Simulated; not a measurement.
# Ba2YCu3O7, r2SCAN +U: a self-consistent calculation at fixed positions

Program: an electronic-structure code (development build), plane waves with its own PAW datasets. The cell matches entry 1001457 of the Crystallography Open Database, at 1.016 times its volume per atom.

## Input

Lengths are in Å, energies in eV and positions fractional. Keys for the starting density, mixing and convergence are left out.

```yaml
crystal:
  lattice:
    - [3.84085481, 0.0, 0.0]
    - [0.0, 3.90569676, 0.0]
    - [0.0, 0.0, 11.73759842]
  atoms:
    - { symbol: Ba, position: [0.5, 0.5, 0.1841], spin: 0.0 }
    - { symbol: Ba, position: [0.5, 0.5, 0.8159], spin: 0.0 }
    - { symbol: "Y", position: [0.5, 0.5, 0.5], spin: 0.0 }
    - { symbol: Cu, position: [0.0, 0.0, 0.0], spin: 1.0 }
    - { symbol: Cu, position: [0.0, 0.0, 0.3549], spin: 1.0 }
    - { symbol: Cu, position: [0.0, 0.0, 0.6451], spin: -1.0 }
    - { symbol: O, position: [0.0, 0.0, 0.1581], spin: 0.0 }
    - { symbol: O, position: [0.0, 0.0, 0.8419], spin: 0.0 }
    - { symbol: O, position: [0.5, 0.0, 0.3779], spin: 0.0 }
    - { symbol: O, position: [0.5, 0.0, 0.6221], spin: 0.0 }
    - { symbol: O, position: [0.0, 0.5, 0.3777], spin: 0.0 }
    - { symbol: O, position: [0.0, 0.5, 0.6223], spin: 0.0 }
    - { symbol: O, position: [0.0, 0.5, 0.0], spin: 0.0 }
kpoints:
  mp_grid: { grid: [5, 5, 2], shift: [0.5, 0.5, 0.0] }
magnetization:
  spin_polarized: true
scf:
  occupations: { method: methfessel_paxton, width: 0.0671 }
hamiltonian:
  pseudopotentials: { kind: paw }
  xc: r2scan
  hubbard:
    projectors: all-electron-ortho-atomic
    sites: [{ species: Cu, l: d, u_eff: 2.0 }]
basis:
  ecutwfc: 500
```

## Result

- Free energy: -39669.4370 eV per cell, -3051.4952 eV per atom (its zero depends on the PAW datasets)
- Energy extrapolated to zero smearing: -39669.4376 eV per cell
- Valence electrons: 130
- k-points at the start of the run: 18
- Spin: collinear
- Total spin moment of the cell: about 0.4 μB

Electrons near each atom are the smooth valence density's integral over a sphere (radii in Å: Ba 1.40, Y 1.40, Cu 1.40, O 0.95). The spheres may overlap, only waves up to 11 Å⁻¹ are summed, and the values aren't ionic charges. The spin moments are the program's own, from other spheres that don't overlap.

| Atom | Electrons | Spin moment, μB |
|---|---|---|
| Ba 1 | 7.37 | 0.00 |
| Ba 2 | 7.37 | 0.00 |
| Y 3 | 8.88 | 0.00 |
| Cu 4 | 19.31 | 0.28 |
| Cu 5 | 19.04 | 0.37 |
| Cu 6 | 19.05 | -0.34 |
| O 7 | 5.67 | 0.02 |
| O 8 | 5.66 | 0.01 |
| O 9 | 5.72 | 0.04 |
| O 10 | 5.71 | -0.04 |
| O 11 | 5.71 | 0.05 |
| O 12 | 5.71 | -0.03 |
| O 13 | 5.63 | 0.02 |

Long-wave Fourier components of the smooth valence density, as its integral over the cell times exp(-iG·r), in electrons:

| h k l | d, Å | Re | Im |
|---|---|---|---|
| 0 0 1 | 11.738 | -11.7 | 0.00 |
| 0 0 2 | 5.869 | 9.31 | 0.00 |
| 0 0 3 | 3.913 | 37.2 | 0.00 |
| 0 1 0 | 3.906 | 35.9 | 0.00 |
| 1 0 0 | 3.841 | 46.3 | 0.00 |
| 0 1 1 | 3.706 | -0.48 | 0.00 |
| 0 1 -1 | 3.706 | -0.48 | 0.00 |
| 1 0 1 | 3.650 | 9.73 | 0.00 |
| 1 0 -1 | 3.650 | 9.73 | 0.00 |
| 0 1 2 | 3.252 | -1.57 | 0.00 |
| 0 1 -2 | 3.252 | -1.57 | 0.00 |
| 1 0 2 | 3.214 | 7.88 | -0.01 |
| 1 0 -2 | 3.214 | 7.88 | 0.01 |
| 0 0 4 | 2.934 | -25.6 | 0.01 |

This state isn't known to be the ground state.
